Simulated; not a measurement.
# Ag2Y2, r2SCAN: a self-consistent calculation at fixed positions

Program: an electronic-structure code (development build), plane waves with its own PAW datasets. The cell is disordered. It was generated, and needn't be a real material.

## Input

Lengths are in Å, energies in eV and positions fractional. Keys for the starting density, mixing and convergence are left out.

```yaml
crystal:
  lattice:
    - [3.750374, -0.305114, 1.033658]
    - [0.274588, 4.534825, 0.27259]
    - [-0.90001, -0.862999, 5.57939]
  atoms:
    - { symbol: Ag, position: [0.006113, 0.203467, 0.252749] }
    - { symbol: Ag, position: [0.234235, 0.236548, 0.700881] }
    - { symbol: "Y", position: [0.439072, 0.68186, 0.081969] }
    - { symbol: "Y", position: [0.788886, 0.742709, 0.560143] }
kpoints:
  mp_grid: { grid: [5, 4, 3], shift: [0.0, 0.0, 0.5] }
magnetization:
  spin_polarized: false
scf:
  occupations: { method: cold, width: 0.2023 }
  lower_state_search: "off"
hamiltonian:
  pseudopotentials: { kind: paw }
  xc: r2scan
basis:
  ecutwfc: 500
```

## Result

- Free energy: -22927.0955 eV per cell, -5731.7739 eV per atom (its zero depends on the PAW datasets)
- Energy extrapolated to zero smearing: -22927.0952 eV per cell
- Valence electrons: 60
- k-points at the start of the run: 31
- Spin: not polarised

Electrons near each atom are the smooth valence density's integral over a sphere (radii in Å: Ag 1.40, Y 1.40). The spheres may overlap, only waves up to 11 Å⁻¹ are summed, and the values aren't ionic charges.

| Atom | Electrons |
|---|---|
| Ag 1 | 18.17 |
| Ag 2 | 18.11 |
| Y 3 | 8.84 |
| Y 4 | 8.89 |

Long-wave Fourier components of the smooth valence density, as the integral over the cell of the density times exp(-iG·r), in electrons:

| h k l | d, Å | Re | Im |
|---|---|---|---|
| 0 0 1 | 5.647 | -5.91 | -1.84 |
| 0 1 0 | 4.528 | 2.37 | -16.3 |
| 1 0 0 | 3.874 | 11.7 | -11.3 |
| 0 1 -1 | 3.722 | -2.95 | 5.50 |
| 1 0 1 | 3.389 | 2.67 | -12.3 |
| 0 1 1 | 3.369 | -1.90 | 1.78 |
| 1 0 -1 | 3.031 | -14.8 | 6.22 |
| 1 1 0 | 2.956 | -10.4 | -16.8 |
| 1 -1 0 | 2.932 | 21.4 | 15.4 |
| 0 0 2 | 2.824 | -15.9 | -13.9 |
| 1 -1 1 | 2.786 | 6.15 | 14.2 |
| 1 1 1 | 2.645 | -0.54 | -19.3 |
| 1 1 -1 | 2.592 | 20.6 | 13.7 |
| 0 1 -2 | 2.513 | -5.21 | 22.9 |

This state isn't known to be the ground state.
